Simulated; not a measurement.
# Lu4PbSi3Mn4, PBE: a self-consistent calculation at fixed positions

Program: an electronic-structure code (development build), plane waves with its own PAW datasets. The cell is a crystal's, with a point defect. It was generated, and needn't be a real material.

## Input

Lengths are in Å, energies in eV and positions fractional. Keys for the starting density, mixing and convergence are left out.

```yaml
crystal:
  lattice:
    - [7.110516, -0.006167, 0.009047]
    - [-0.003583, 4.146976, -0.003412]
    - [0.010398, -0.00675, 8.227202]
  atoms:
    - { symbol: Lu, position: [0.029597, 0.225461, 0.676252] }
    - { symbol: Lu, position: [0.478425, 0.762146, 0.167581] }
    - { symbol: Lu, position: [0.528489, 0.25447, 0.819616] }
    - { symbol: Lu, position: [0.984146, 0.748806, 0.324809] }
    - { symbol: Pb, position: [0.265338, 0.262993, 0.374089] }
    - { symbol: Si, position: [0.225611, 0.741339, 0.881019] }
    - { symbol: Si, position: [0.771455, 0.248703, 0.129286] }
    - { symbol: Si, position: [0.71756, 0.733425, 0.637961] }
    - { symbol: Mn, position: [0.128573, 0.249172, 0.055446] }
    - { symbol: Mn, position: [0.379226, 0.761894, 0.53454] }
    - { symbol: Mn, position: [0.638621, 0.251543, 0.438143] }
    - { symbol: Mn, position: [0.852254, 0.750967, 0.96136] }
kpoints:
  mp_grid: { grid: [3, 4, 3], shift: [0.0, 0.0, 0.5] }
magnetization:
  spin_polarized: false
scf:
  occupations: { method: fermi_dirac }
  lower_state_search: "off"
hamiltonian:
  pseudopotentials: { kind: paw }
  xc: pbe
basis:
  ecutwfc: 420
```

## Result

- Free energy: -88339.5239 eV per cell, -7361.6270 eV per atom (its zero depends on the PAW datasets)
- Energy extrapolated to zero smearing: -88339.2187 eV per cell
- Valence electrons: 186
- k-points at the start of the run: 19
- Spin: not polarised

Electrons near each atom are the smooth valence density's integral over a sphere (radii in Å: Lu 1.40, Pb 1.40, Si 1.40, Mn 1.40). The spheres may overlap, only waves up to 11 Å⁻¹ are summed, and the values aren't ionic charges.

| Atom | Electrons |
|---|---|
| Lu 1 | 22.79 |
| Lu 2 | 22.85 |
| Lu 3 | 22.80 |
| Lu 4 | 22.86 |
| Pb 5 | 12.48 |
| Si 6 | 3.25 |
| Si 7 | 3.37 |
| Si 8 | 3.30 |
| Mn 9 | 14.31 |
| Mn 10 | 14.42 |
| Mn 11 | 14.26 |
| Mn 12 | 14.28 |

Long-wave Fourier components of the smooth valence density, as its integral over the cell times exp(-iG·r), in electrons:

| h k l | d, Å | Re | Im |
|---|---|---|---|
| 0 0 1 | 8.227 | -5.72 | -9.44 |
| 1 0 0 | 7.111 | -1.97 | -7.90 |
| 1 0 1 | 5.386 | -10.6 | 7.32 |
| 1 0 -1 | 5.373 | 2.94 | 8.39 |
| 0 1 0 | 4.147 | 3.71 | -7.51 |
| 0 0 2 | 4.114 | -7.17 | 7.34 |
| 0 1 -1 | 3.706 | -44.6 | 4.68 |
| 0 1 1 | 3.701 | 43.0 | 7.75 |
| 1 -1 0 | 3.585 | 8.78 | 0.26 |
| 1 1 0 | 3.580 | -5.93 | -1.96 |
| 1 0 2 | 3.565 | -15.8 | -1.29 |
| 1 0 -2 | 3.557 | 13.1 | 2.47 |
| 2 0 0 | 3.555 | 53.1 | -4.01 |
| 1 -1 1 | 3.290 | 16.9 | 2.76 |

This state isn't known to be the ground state.
